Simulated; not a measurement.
# Nb4Sb8Ni4, a composed functional: a self-consistent calculation at fixed positions

Program: an electronic-structure code (development build), plane waves with its own PAW datasets. The cell is a known structure type with other elements put in, then strained and with its atoms displaced. It was generated, and needn't be a real material.

## Input

Lengths are in Å, energies in eV and positions fractional. Keys for the starting density, mixing and convergence are left out.

```yaml
crystal:
  lattice:
    - [6.130561, -0.116435, -0.076102]
    - [-0.072668, 3.771787, -0.079434]
    - [-0.169092, -0.282793, 13.512374]
  atoms:
    - { symbol: Nb, position: [0.022499, 0.196122, 0.183722] }
    - { symbol: Nb, position: [0.474802, 0.714575, 0.656509] }
    - { symbol: Nb, position: [0.536184, 0.249724, 0.325046] }
    - { symbol: Nb, position: [0.96805, 0.795388, 0.835027] }
    - { symbol: Sb, position: [0.142849, 0.264845, 0.686204] }
    - { symbol: Sb, position: [0.355622, 0.722679, 0.194399] }
    - { symbol: Sb, position: [0.666189, 0.273637, 0.800257] }
    - { symbol: Sb, position: [0.881718, 0.736352, 0.297874] }
    - { symbol: Ni, position: [0.005238, 0.259197, 0.396006] }
    - { symbol: Ni, position: [0.465475, 0.751785, 0.922017] }
    - { symbol: Ni, position: [0.497454, 0.261131, 0.082507] }
    - { symbol: Ni, position: [0.983864, 0.747018, 0.592024] }
    - { symbol: Sb, position: [0.191616, 0.329885, 0.971206] }
    - { symbol: Sb, position: [0.277604, 0.742573, 0.469894] }
    - { symbol: Sb, position: [0.709858, 0.196757, 0.53632] }
    - { symbol: Sb, position: [0.796719, 0.756979, 0.032225] }
kpoints:
  mp_grid: { grid: [3, 5, 2], shift: [0.5, 0.0, 0.5] }
magnetization:
  spin_polarized: false
scf:
  occupations: { method: cold, width: 0.0176 }
  lower_state_search: "off"
hamiltonian:
  pseudopotentials: { kind: paw }
  xc: { exchange: rpbe, correlation: none }
basis:
  ecutwfc: 420
```

## Result

- Free energy: -92578.9094 eV per cell, -5786.1818 eV per atom (its zero depends on the PAW datasets)
- Energy extrapolated to zero smearing: -92578.9096 eV per cell
- Valence electrons: 244
- k-points at the start of the run: 15
- Spin: not polarised

Electrons near each atom are the smooth valence density's integral over a sphere (radii in Å: Nb 1.40, Sb 1.40, Ni 1.38). The spheres may overlap, only waves up to 11 Å⁻¹ are summed, and the values aren't ionic charges.

| Atom | Electrons |
|---|---|
| Nb 1 | 11.50 |
| Nb 2 | 11.36 |
| Nb 3 | 11.24 |
| Nb 4 | 11.37 |
| Sb 5 | 13.41 |
| Sb 6 | 13.42 |
| Sb 7 | 13.34 |
| Sb 8 | 13.60 |
| Ni 9 | 17.88 |
| Ni 10 | 17.66 |
| Ni 11 | 17.76 |
| Ni 12 | 17.92 |
| Sb 13 | 13.32 |
| Sb 14 | 13.27 |
| Sb 15 | 13.28 |
| Sb 16 | 13.26 |

Long-wave Fourier components of the smooth valence density, as its integral over the cell times exp(-iG·r), in electrons:

| h k l | d, Å | Re | Im |
|---|---|---|---|
| 0 0 1 | 13.500 | 0.54 | -3.03 |
| 0 0 2 | 6.750 | 13.1 | -3.58 |
| 1 0 0 | 6.126 | 6.41 | -1.61 |
| 1 0 -1 | 5.634 | -30.2 | -0.94 |
| 1 0 1 | 5.524 | -34.9 | -3.38 |
| 1 0 -2 | 4.596 | -0.81 | -9.49 |
| 0 0 3 | 4.500 | 11.7 | 10.0 |
| 1 0 2 | 4.478 | -13.8 | 1.58 |
| 0 1 0 | 3.767 | -5.53 | 1.82 |
| 1 0 -3 | 3.673 | 3.24 | -4.94 |
| 0 1 -1 | 3.669 | 8.94 | 2.64 |
| 0 1 1 | 3.589 | -17.2 | 0.46 |
| 1 0 3 | 3.582 | 7.66 | 1.26 |
| 0 0 4 | 3.375 | -12.2 | -3.97 |

This state isn't known to be the ground state.
